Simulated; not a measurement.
# Mn12Zn4N4, a composed functional: a self-consistent calculation at fixed positions

Program: an electronic-structure code (development build), plane waves with its own PAW datasets. The cell is strained, with displaced atoms. It was generated, and needn't be a real material.

## Input

Lengths are in Å, energies in eV and positions fractional. Keys for the starting density, mixing and convergence are left out.

```yaml
crystal:
  lattice:
    - [3.808193, -0.120937, -3.910547]
    - [-0.070854, 8.069505, 0.171019]
    - [3.86904, 0.050083, 3.971394]
  atoms:
    - { symbol: Mn, position: [0.219403, 0.258384, 0.745677] }
    - { symbol: Mn, position: [0.250831, 0.752385, 0.782982] }
    - { symbol: Mn, position: [0.736399, 0.262815, 0.240859] }
    - { symbol: Mn, position: [0.756073, 0.746002, 0.272714] }
    - { symbol: Mn, position: [0.008959, 0.015285, 0.489858] }
    - { symbol: Mn, position: [0.021165, 0.493865, 0.495033] }
    - { symbol: Mn, position: [0.520542, 0.98425, 0.988364] }
    - { symbol: Mn, position: [0.504876, 0.509453, 0.984173] }
    - { symbol: Mn, position: [0.247449, 0.253074, 0.220192] }
    - { symbol: Mn, position: [0.256953, 0.758568, 0.268611] }
    - { symbol: Mn, position: [0.73762, 0.236929, 0.763622] }
    - { symbol: Mn, position: [0.744864, 0.734472, 0.747526] }
    - { symbol: Zn, position: [0.997607, 0.003896, 0.000676] }
    - { symbol: Zn, position: [0.011285, 0.481907, 0.000414] }
    - { symbol: Zn, position: [0.491508, 0.9754, 0.518323] }
    - { symbol: Zn, position: [0.517817, 0.513813, 0.485063] }
    - { symbol: "N", position: [0.023941, 0.263627, 0.494377] }
    - { symbol: "N", position: [0.998853, 0.750004, 0.479232] }
    - { symbol: "N", position: [0.472393, 0.241989, 0.985509] }
    - { symbol: "N", position: [0.520136, 0.767804, 0.961658] }
kpoints:
  mp_grid: { grid: [4, 3, 3], shift: [0.0, 0.0, 0.0] }
magnetization:
  spin_polarized: false
scf:
  occupations: { method: fermi_dirac, width: 0.1484 }
  lower_state_search: "off"
hamiltonian:
  pseudopotentials: { kind: paw }
  xc: { exchange: r2scan, correlation: pbesol }
basis:
  ecutwfc: 500
```

## Result

- Free energy: -61751.6112 eV per cell, -3087.5806 eV per atom (its zero depends on the PAW datasets)
- Energy extrapolated to zero smearing: -61750.4663 eV per cell
- Valence electrons: 248
- k-points at the start of the run: 19
- Spin: not polarised

Electrons near each atom are the smooth valence density's integral over a sphere (radii in Å: Mn 1.40, Zn 1.40, N 1.02). The spheres may overlap, only waves up to 11 Å⁻¹ are summed, and the values aren't ionic charges.

| Atom | Electrons |
|---|---|
| Mn 1 | 15.45 |
| Mn 2 | 15.11 |
| Mn 3 | 14.67 |
| Mn 4 | 15.19 |
| Mn 5 | 14.59 |
| Mn 6 | 14.89 |
| Mn 7 | 15.13 |
| Mn 8 | 14.57 |
| Mn 9 | 15.12 |
| Mn 10 | 14.83 |
| Mn 11 | 14.71 |
| Mn 12 | 15.16 |
| Zn 13 | 11.36 |
| Zn 14 | 11.42 |
| Zn 15 | 11.39 |
| Zn 16 | 11.40 |
| N 17 | 5.26 |
| N 18 | 5.21 |
| N 19 | 5.18 |
| N 20 | 5.41 |

Long-wave Fourier components of the smooth valence density, as its integral over the cell times exp(-iG·r), in electrons:

| h k l | d, Å | Re | Im |
|---|---|---|---|
| 0 1 0 | 8.063 | -1.53 | 1.52 |
| 0 0 1 | 5.542 | 3.07 | 2.05 |
| 1 0 0 | 5.453 | 0.10 | -1.04 |
| 1 -1 0 | 4.610 | 1.32 | 8.60 |
| 0 1 1 | 4.604 | 0.96 | -3.25 |
| 0 1 -1 | 4.531 | 1.56 | -6.62 |
| 1 1 0 | 4.429 | -2.98 | -8.54 |
| 0 2 0 | 4.031 | -25.8 | 4.13 |
| 1 0 -1 | 3.938 | -24.2 | 3.86 |
| 1 0 1 | 3.838 | -24.7 | -3.29 |
| 1 -1 -1 | 3.600 | 3.33 | 3.76 |
| 1 -1 1 | 3.490 | -7.68 | -0.15 |
| 1 1 -1 | 3.480 | 0.29 | 6.10 |
| 1 1 1 | 3.441 | 3.43 | 0.90 |

This state isn't known to be the ground state.
